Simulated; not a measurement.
# F3LaV, r2SCANh: a self-consistent calculation at fixed positions

Program: an electronic-structure code (development build), plane waves with its own PAW datasets. The cell is a known structure type with other elements put in, then strained and with its atoms displaced. It was generated, and needn't be a real material.

## Input

Lengths are in Å, energies in eV and positions fractional. Keys for the starting density, mixing and convergence are left out.

```yaml
crystal:
  lattice:
    - [4.034055, 0.015063, -0.019718]
    - [0.015063, 4.038675, -0.012549]
    - [-0.019718, -0.012549, 4.019667]
  atoms:
    - { symbol: F, position: [0.525393, 0.501999, 0.00631], spin: 0.0 }
    - { symbol: F, position: [0.967386, 0.481938, 0.468567], spin: 0.0 }
    - { symbol: F, position: [0.473599, 0.987643, 0.502227], spin: 0.0 }
    - { symbol: La, position: [0.982608, 0.962352, 0.999063], spin: 0.0 }
    - { symbol: V, position: [0.49832, 0.4868, 0.477336], spin: 2.0 }
kpoints:
  mp_grid: { grid: [3, 3, 3], shift: [0, 0, 0] }
magnetization:
  spin_polarized: true
scf:
  occupations: { method: fermi_dirac }
hamiltonian:
  pseudopotentials: { kind: paw }
  xc: r2scanh
basis:
  ecutwfc: 500
```

## Result

The hybrid ran on the mesh above. Its free energy and density were then corrected to a 5×5×5 mesh, by adding the change that an r2SCAN run showed between the two meshes.

- Free energy: -11613.0041 eV per cell, -2322.6008 eV per atom (its zero depends on the PAW datasets)
- Valence electrons: 45
- k-points at the start of the run: 14
- Spin: collinear
- Total spin moment of the cell: about 4.9 μB

Electrons near each atom are the smooth valence density's integral over a sphere (radii in Å: F 0.96, La 1.40, V 1.40). The spheres may overlap, only waves up to 11 Å⁻¹ are summed, and the values aren't ionic charges. The spin moments are the program's own, from other spheres that don't overlap.

| Atom | Electrons | Spin moment, μB |
|---|---|---|
| F 1 | 6.83 | 0.09 |
| F 2 | 6.82 | 0.08 |
| F 3 | 6.81 | 0.07 |
| La 4 | 8.33 | 0.42 |
| V 5 | 12.85 | 2.11 |

Long-wave Fourier components of the smooth valence density, as its integral over the cell times exp(-iG·r), in electrons:

| h k l | d, Å | Re | Im |
|---|---|---|---|
| 0 1 0 | 4.038 | -10.1 | 0.44 |
| 1 0 0 | 4.034 | -9.92 | 1.74 |
| 0 0 1 | 4.019 | -9.70 | -2.71 |
| 1 1 0 | 2.865 | 6.57 | -1.82 |
| 1 0 -1 | 2.861 | 6.30 | 0.79 |
| 0 1 -1 | 2.858 | 6.34 | -0.72 |
| 1 -1 0 | 2.844 | 6.34 | -2.76 |
| 0 1 1 | 2.840 | 5.83 | 4.21 |
| 1 0 1 | 2.833 | 6.78 | 1.42 |
| 1 1 -1 | 2.345 | 8.94 | 2.30 |
| 1 -1 -1 | 2.324 | 9.26 | 0.71 |
| 1 1 1 | 2.320 | 8.39 | 1.53 |
| 1 -1 1 | 2.319 | 8.87 | 0.05 |
| 0 2 0 | 2.019 | 19.3 | 3.10 |

This state isn't known to be the ground state. A hybrid can settle in a wrong state on a partly filled d or f shell, so these values are doubtful.
